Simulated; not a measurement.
# Cu, a composed functional: a self-consistent calculation at fixed positions

Program: an electronic-structure code (development build), plane waves with its own PAW datasets. The cell is a known structure type with other elements put in, at an estimated volume. It was generated, and needn't be a real material.

## Input

Lengths are in Å, energies in eV and positions fractional. Keys for the starting density, mixing and convergence are left out.

```yaml
crystal:
  lattice:
    - [0.0, 1.88068, 1.88068]
    - [1.88068, 0.0, 1.88068]
    - [1.88068, 1.88068, 0.0]
  atoms:
    - { symbol: Cu, position: [0.0, 0.0, 0.0] }
kpoints:
  mp_grid: { grid: [5, 5, 5], shift: [0, 0, 0] }
magnetization:
  spin_polarized: false
scf:
  occupations: { method: gaussian, width: 0.0257 }
hamiltonian:
  pseudopotentials: { kind: paw }
  xc:
    exchange: pbe
    correlation: pbe
    exx: { coeff: 0.22, omega: 0.24 }
basis:
  ecutwfc: 420
```

## Result

The hybrid ran on the mesh above. Its free energy and density were then corrected to a 8×8×8 mesh, by adding the change that a PBE run showed between the two meshes.

- Free energy: -6624.2305 eV per cell, -6624.2305 eV per atom (its zero depends on the PAW datasets)
- Valence electrons: 19
- k-points at the start of the run: 10
- Spin: not polarised

Electrons near each atom are the smooth valence density's integral over a sphere (radii in Å: Cu 1.40). The spheres may overlap, only waves up to 11 Å⁻¹ are summed, and the values aren't ionic charges.

| Atom | Electrons |
|---|---|
| Cu 1 | 18.59 |

Long-wave Fourier components of the smooth valence density, as its integral over the cell times exp(-iG·r), in electrons:

| h k l | d, Å | Re | Im |
|---|---|---|---|
| 0 0 1 | 2.172 | 12.1 | 0.00 |
| 0 1 0 | 2.172 | 12.1 | 0.00 |
| 1 0 0 | 2.172 | 12.1 | 0.00 |
| 1 1 1 | 2.172 | 12.1 | 0.00 |
| 0 1 1 | 1.881 | 10.9 | 0.00 |
| 1 0 1 | 1.881 | 10.9 | 0.00 |
| 1 1 0 | 1.881 | 10.9 | 0.00 |
| 0 1 -1 | 1.330 | 7.40 | 0.00 |
| 1 0 -1 | 1.330 | 7.40 | 0.00 |
| 1 1 2 | 1.330 | 7.40 | 0.00 |
| 1 2 1 | 1.330 | 7.40 | 0.00 |
| 1 -1 0 | 1.330 | 7.40 | 0.00 |
| 2 1 1 | 1.330 | 7.40 | 0.00 |
| 1 1 -1 | 1.134 | 5.68 | 0.00 |

This state isn't known to be the ground state.
